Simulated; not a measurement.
# In2Ir3S2, PBE with spin-orbit coupling: a self-consistent calculation at fixed positions

Program: an electronic-structure code (development build), plane waves with its own PAW datasets. The cell is a known structure type with other elements put in, at an estimated volume. It was generated, and needn't be a real material.

## Input

Lengths are in Å, energies in eV and positions fractional. Keys for the starting density, mixing and convergence are left out.

```yaml
crystal:
  lattice:
    - [0.0, -3.078283, 4.421475]
    - [2.607389, -1.636248, -4.421475]
    - [2.958566, 1.636248, 4.421475]
  atoms:
    - { symbol: In, position: [0.0, 0.0, 0.0] }
    - { symbol: Ir, position: [0.0, 0.5, 0.5], spin: 1, spin_axis: [0.53155, 0.29397, 0.79438] }
    - { symbol: Ir, position: [0.5, 0.0, 0.5], spin: 1, spin_axis: [0.53155, 0.29397, 0.79438] }
    - { symbol: Ir, position: [0.0, 0.0, 0.5], spin: 1, spin_axis: [0.53155, 0.29397, 0.79438] }
    - { symbol: S, position: [0.721, 0.279, 0.837] }
    - { symbol: S, position: [0.279, 0.721, 0.163] }
    - { symbol: In, position: [0.5, 0.5, 0.5] }
kpoints:
  mp_grid: { grid: [4, 4, 4], shift: [0.0, 0.0, 0.0] }
magnetization:
  noncollinear: true
  spin_orbit: true
scf:
  occupations: { method: fermi_dirac }
hamiltonian:
  pseudopotentials: { kind: paw_fr }
  xc: pbe
basis:
  ecutwfc: 420
```

## Result

- Free energy: -48905.5184 eV per cell, -6986.5026 eV per atom (its zero depends on the PAW datasets)
- Energy extrapolated to zero smearing: -48905.4602 eV per cell
- Valence electrons: 89
- k-points at the start of the run: 36
- Spin: spinor wavefunctions, with every site's spin moment under 0.01 μB

Electrons near each atom are the smooth valence density's integral over a sphere (radii in Å: In 1.40, Ir 1.40, S 1.32). The spheres may overlap, only waves up to 11 Å⁻¹ are summed, and the values aren't ionic charges.

| Atom | Electrons |
|---|---|
| In 1 | 11.55 |
| Ir 2 | 16.60 |
| Ir 3 | 16.60 |
| Ir 4 | 16.60 |
| S 5 | 6.02 |
| S 6 | 6.02 |
| In 7 | 11.71 |

Long-wave Fourier components of the smooth valence density, as its integral over the cell times exp(-iG·r), in electrons:

| h k l | d, Å | Re | Im |
|---|---|---|---|
| 0 0 1 | 4.616 | -35.8 | 0.00 |
| 1 0 0 | 4.421 | 11.6 | 0.00 |
| 0 1 0 | 4.421 | 11.6 | 0.00 |
| 1 -1 1 | 4.421 | 11.6 | 0.00 |
| 0 1 -1 | 3.869 | -0.67 | 0.00 |
| 1 0 1 | 3.869 | -0.67 | 0.00 |
| 1 -1 0 | 3.869 | -0.67 | 0.00 |
| 1 0 -1 | 2.780 | 8.15 | 0.00 |
| 1 -1 2 | 2.780 | 8.15 | 0.00 |
| 0 1 1 | 2.780 | 8.15 | 0.00 |
| 1 1 0 | 2.694 | 8.84 | 0.00 |
| 2 -1 1 | 2.694 | 8.84 | 0.00 |
| 1 -2 1 | 2.694 | 8.84 | 0.00 |
| 0 1 -2 | 2.381 | 4.86 | 0.00 |

This state isn't known to be the ground state.
